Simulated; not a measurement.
# BiEuSe2, r2SCAN +U: a self-consistent calculation at fixed positions

Program: an electronic-structure code (development build), plane waves with its own PAW datasets. The cell is a known structure type with other elements put in, then strained and with its atoms displaced. It was generated, and needn't be a real material.

## Input

Lengths are in Å, energies in eV and positions fractional. Keys for the starting density, mixing and convergence are left out.

```yaml
crystal:
  lattice:
    - [2.070512, 3.686513, -0.01047]
    - [-2.122058, 3.716273, -0.007764]
    - [0.012356, -2.486371, 7.45963]
  atoms:
    - { symbol: Bi, position: [0.997479, 0.02007, 0.011005] }
    - { symbol: Eu, position: [0.492166, 0.513112, 0.506785] }
    - { symbol: Se, position: [0.725061, 0.760208, 0.219592] }
    - { symbol: Se, position: [0.27044, 0.26143, 0.787749] }
kpoints:
  mp_grid: { grid: [5, 5, 3], shift: [0.5, 0.5, 0.0] }
magnetization:
  spin_polarized: true
scf:
  occupations: { method: fermi_dirac }
hamiltonian:
  pseudopotentials: { kind: paw }
  xc: r2scan
  hubbard:
    projectors: all-electron-ortho-atomic
    sites: [{ species: Eu, l: f, u_eff: 7.37 }]
basis:
  ecutwfc: 500
```

## Result

- Free energy: -32151.0916 eV per cell, -8037.7729 eV per atom (its zero depends on the PAW datasets)
- Energy extrapolated to zero smearing: -32151.0518 eV per cell
- Valence electrons: 64
- k-points at the start of the run: 38
- Spin: collinear
- Total spin moment of the cell: about 7.5 μB

Electrons near each atom are the smooth valence density's integral over a sphere (radii in Å: Bi 1.40, Eu 1.40, Se 1.40). The spheres may overlap, only waves up to 11 Å⁻¹ are summed, and the values aren't ionic charges. The spin moments are the program's own, from other spheres that don't overlap.

| Atom | Electrons | Spin moment, μB |
|---|---|---|
| Bi 1 | 12.69 | 0.06 |
| Eu 2 | 14.81 | 7.03 |
| Se 3 | 15.09 | -0.01 |
| Se 4 | 15.07 | -0.02 |

Eigenvalues of the Hubbard occupation matrices (spin up; spin down):

- Eu 2 4f: 1.00 1.00 1.00 1.00 1.00 1.00 1.00; 0.00 0.00 0.00 0.00 0.00 0.00 0.00

Long-wave Fourier components of the smooth valence density, as its integral over the cell times exp(-iG·r), in electrons:

| h k l | d, Å | Re | Im |
|---|---|---|---|
| 0 0 1 | 7.454 | 4.44 | -0.41 |
| 0 0 2 | 3.727 | -1.66 | -1.25 |
| 1 1 -1 | 3.654 | -3.58 | -0.42 |
| 0 1 0 | 3.621 | -2.05 | -0.25 |
| 1 0 0 | 3.577 | -5.35 | -0.47 |
| 1 1 0 | 3.508 | -3.57 | -0.10 |
| 0 1 -1 | 3.488 | -3.28 | 0.10 |
| 1 0 -1 | 3.453 | -3.83 | 0.90 |
| 1 1 -2 | 3.093 | 39.6 | 0.58 |
| 0 1 1 | 3.066 | 39.4 | -4.76 |
| 1 0 1 | 3.037 | 38.6 | -0.54 |
| 1 1 1 | 2.844 | -9.42 | -0.04 |
| 0 1 -2 | 2.839 | -10.6 | 0.25 |
| 1 0 -2 | 2.821 | -7.83 | -0.48 |

This state isn't known to be the ground state.
